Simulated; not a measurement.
# Rb2Cl6V2, r2SCAN +U: a self-consistent calculation at fixed positions

Program: an electronic-structure code (development build), plane waves with its own PAW datasets. The cell is strained, with displaced atoms. It was generated, and needn't be a real material.

## Input

Lengths are in Å, energies in eV and positions fractional. Keys for the starting density, mixing and convergence are left out.

```yaml
crystal:
  lattice:
    - [7.089802, -0.018926, 0.053883]
    - [-3.561292, 6.1551, -0.0179]
    - [0.045737, 0.008862, 5.957764]
  atoms:
    - { symbol: Rb, position: [0.308158, 0.679806, 0.744159] }
    - { symbol: Rb, position: [0.668478, 0.358132, 0.254574] }
    - { symbol: Cl, position: [0.145344, 0.307302, 0.263432] }
    - { symbol: Cl, position: [0.839163, 0.176904, 0.75652] }
    - { symbol: Cl, position: [0.681068, 0.851019, 0.257974] }
    - { symbol: Cl, position: [0.844396, 0.686276, 0.724709] }
    - { symbol: Cl, position: [0.160643, 0.83002, 0.26159] }
    - { symbol: Cl, position: [0.338998, 0.16114, 0.716699] }
    - { symbol: V, position: [0.028758, 0.986174, 0.007581] }
    - { symbol: V, position: [0.014069, 0.005987, 0.49126] }
kpoints:
  mp_grid: { grid: [3, 3, 3], shift: [0.5, 0.5, 0.0] }
magnetization:
  spin_polarized: false
scf:
  occupations: { method: gaussian, width: 0.0851 }
  lower_state_search: "off"
hamiltonian:
  pseudopotentials: { kind: paw }
  xc: r2scan
  hubbard:
    projectors: all-electron-ortho-atomic
    sites: [{ species: V, l: d, u_eff: 5.1 }]
basis:
  ecutwfc: 500
```

## Result

- Free energy: -18900.2707 eV per cell, -1890.0271 eV per atom (its zero depends on the PAW datasets)
- Energy extrapolated to zero smearing: -18900.2707 eV per cell
- Valence electrons: 86
- k-points at the start of the run: 14
- Spin: not polarised

Electrons near each atom are the smooth valence density's integral over a sphere (radii in Å: Rb 1.40, Cl 1.28, V 1.40). The spheres may overlap, only waves up to 11 Å⁻¹ are summed, and the values aren't ionic charges.

| Atom | Electrons |
|---|---|
| Rb 1 | 7.44 |
| Rb 2 | 7.44 |
| Cl 3 | 6.33 |
| Cl 4 | 6.24 |
| Cl 5 | 6.28 |
| Cl 6 | 6.31 |
| Cl 7 | 6.35 |
| Cl 8 | 6.30 |
| V 9 | 11.92 |
| V 10 | 12.09 |

Eigenvalues of the Hubbard occupation matrices (for one spin):

- V 9 3d: 0.03 0.09 0.10 0.64 0.99
- V 10 3d: 0.05 0.13 0.17 0.44 0.99

Long-wave Fourier components of the smooth valence density, as its integral over the cell times exp(-iG·r), in electrons:

| h k l | d, Å | Re | Im |
|---|---|---|---|
| 1 -1 0 | 6.155 | 20.6 | -5.18 |
| 0 1 0 | 6.146 | 23.0 | 0.95 |
| 1 0 0 | 6.127 | 24.1 | -2.80 |
| 0 0 1 | 5.957 | -3.61 | -1.30 |
| 1 -1 1 | 4.306 | -2.47 | -4.03 |
| 1 0 1 | 4.303 | 2.52 | -1.06 |
| 0 1 1 | 4.284 | -1.97 | 0.42 |
| 0 1 -1 | 4.271 | 1.79 | 1.65 |
| 1 -1 -1 | 4.256 | -0.06 | 2.75 |
| 1 0 -1 | 4.240 | -2.58 | 0.97 |
| 1 -2 0 | 3.555 | 18.7 | -0.50 |
| 2 -1 0 | 3.545 | 18.2 | -1.78 |
| 1 1 0 | 3.539 | 19.8 | -2.23 |
| 2 -2 0 | 3.078 | 1.42 | -6.60 |

A later search on this cell and these settings reached a state 4.2 meV per atom lower, so the state above isn't the ground state.
